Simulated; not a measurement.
# In3Yb, a composed functional: a self-consistent calculation at fixed positions

Program: an electronic-structure code (development build), plane waves with its own PAW datasets. The cell matches entry 1537967 of the Crystallography Open Database, at 1.009 times its volume per atom.

## Input

Lengths are in Å, energies in eV and positions fractional. Keys for the starting density, mixing and convergence are left out.

```yaml
crystal:
  lattice:
    - [4.62418387, 0.0, 0.0]
    - [0.0, 4.62418387, 0.0]
    - [0.0, 0.0, 4.62418387]
  atoms:
    - { symbol: In, position: [0.0, 0.5, 0.5] }
    - { symbol: In, position: [0.5, 0.0, 0.5] }
    - { symbol: In, position: [0.5, 0.5, 0.0] }
    - { symbol: Yb, position: [0.0, 0.0, 0.0] }
kpoints:
  mp_grid: { grid: [4, 4, 4], shift: [0.5, 0.5, 0.5] }
magnetization:
  spin_polarized: false
scf:
  occupations: { method: fermi_dirac }
  lower_state_search: standard
hamiltonian:
  pseudopotentials: { kind: paw }
  xc: { exchange: r2scan, correlation: pbesol }
basis:
  ecutwfc: 500
```

## Result

- Free energy: -30681.3258 eV per cell, -7670.3314 eV per atom (its zero depends on the PAW datasets)
- Energy extrapolated to zero smearing: -30681.2714 eV per cell
- Valence electrons: 63
- k-points at the start of the run: 4
- Spin: not polarised

Electrons near each atom are the smooth valence density's integral over a sphere (radii in Å: In 1.40, Yb 1.40). The spheres may overlap, only waves up to 11 Å⁻¹ are summed, and the values aren't ionic charges.

| Atom | Electrons |
|---|---|
| In 1 | 11.46 |
| In 2 | 11.46 |
| In 3 | 11.46 |
| Yb 4 | 22.06 |

Long-wave Fourier components of the smooth valence density, as its integral over the cell times exp(-iG·r), in electrons:

| h k l | d, Å | Re | Im |
|---|---|---|---|
| 0 0 1 | 4.624 | 9.92 | 0.00 |
| 0 1 0 | 4.624 | 9.92 | 0.00 |
| 1 0 0 | 4.624 | 9.92 | 0.00 |
| 0 1 1 | 3.270 | 9.04 | 0.00 |
| 0 1 -1 | 3.270 | 9.04 | 0.00 |
| 1 0 1 | 3.270 | 9.04 | 0.00 |
| 1 0 -1 | 3.270 | 9.04 | 0.00 |
| 1 1 0 | 3.270 | 9.04 | 0.00 |
| 1 -1 0 | 3.270 | 9.04 | 0.00 |
| 1 1 1 | 2.670 | 35.5 | 0.00 |
| 1 1 -1 | 2.670 | 35.5 | 0.00 |
| 1 -1 1 | 2.670 | 35.5 | 0.00 |
| 1 -1 -1 | 2.670 | 35.5 | 0.00 |
| 0 0 2 | 2.312 | 30.9 | 0.00 |

This state isn't known to be the ground state.
